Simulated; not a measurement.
# Hf2K2Ge2, HSE06: a self-consistent calculation at fixed positions

Program: an electronic-structure code (development build), plane waves with its own PAW datasets. The cell is a known structure type with other elements put in, at an estimated volume. It was generated, and needn't be a real material.

## Input

Lengths are in Å, energies in eV and positions fractional. Keys for the starting density, mixing and convergence are left out.

```yaml
crystal:
  lattice:
    - [4.006097, 0.0, 0.0]
    - [0.0, 4.006097, 0.0]
    - [0.0, 0.0, 8.798921]
  atoms:
    - { symbol: Hf, position: [0.0, 0.5, 0.241] }
    - { symbol: Hf, position: [0.5, 0.0, 0.759] }
    - { symbol: K, position: [0.0, 0.5, 0.62] }
    - { symbol: K, position: [0.5, 0.0, 0.38] }
    - { symbol: Ge, position: [0.0, 0.0, 0.0] }
    - { symbol: Ge, position: [0.5, 0.5, 0.0] }
kpoints:
  mp_grid: { grid: [3, 3, 1], shift: [0, 0, 0] }
magnetization:
  spin_polarized: false
scf:
  occupations: { method: fermi_dirac, width: 0.0531 }
hamiltonian:
  pseudopotentials: { kind: paw }
  xc: hse06
basis:
  ecutwfc: 420
```

## Result

The hybrid ran on the mesh above. Its free energy and density were then corrected to a 5×5×2 mesh, by adding the change that a PBE run showed between the two meshes.

- Free energy: -43105.2598 eV per cell, -7184.2100 eV per atom (its zero depends on the PAW datasets)
- Valence electrons: 98
- k-points at the start of the run: 3
- Spin: not polarised

Electrons near each atom are the smooth valence density's integral over a sphere (radii in Å: Hf 1.40, K 1.40, Ge 1.40). The spheres may overlap, only waves up to 11 Å⁻¹ are summed, and the values aren't ionic charges.

| Atom | Electrons |
|---|---|
| Hf 1 | 23.78 |
| Hf 2 | 23.78 |
| K 3 | 8.04 |
| K 4 | 8.04 |
| Ge 5 | 12.84 |
| Ge 6 | 12.84 |

Long-wave Fourier components of the smooth valence density, as its integral over the cell times exp(-iG·r), in electrons:

| h k l | d, Å | Re | Im |
|---|---|---|---|
| 0 0 1 | 8.799 | 17.4 | 0.00 |
| 0 0 2 | 4.399 | -17.9 | 0.00 |
| 0 1 1 | 3.646 | 0.00 | 30.6 |
| 0 1 -1 | 3.646 | 0.00 | -30.6 |
| 1 0 1 | 3.646 | 0.00 | -30.6 |
| 1 0 -1 | 3.646 | 0.00 | 30.6 |
| 0 1 2 | 2.962 | 0.00 | 13.9 |
| 0 1 -2 | 2.962 | 0.00 | -13.9 |
| 1 0 2 | 2.962 | 0.00 | -13.9 |
| 1 0 -2 | 2.962 | 0.00 | 13.9 |
| 0 0 3 | 2.933 | 19.3 | 0.00 |
| 1 1 0 | 2.833 | -23.8 | 0.00 |
| 1 -1 0 | 2.833 | -23.8 | 0.00 |
| 1 1 1 | 2.696 | 22.7 | 0.00 |

This state isn't known to be the ground state.
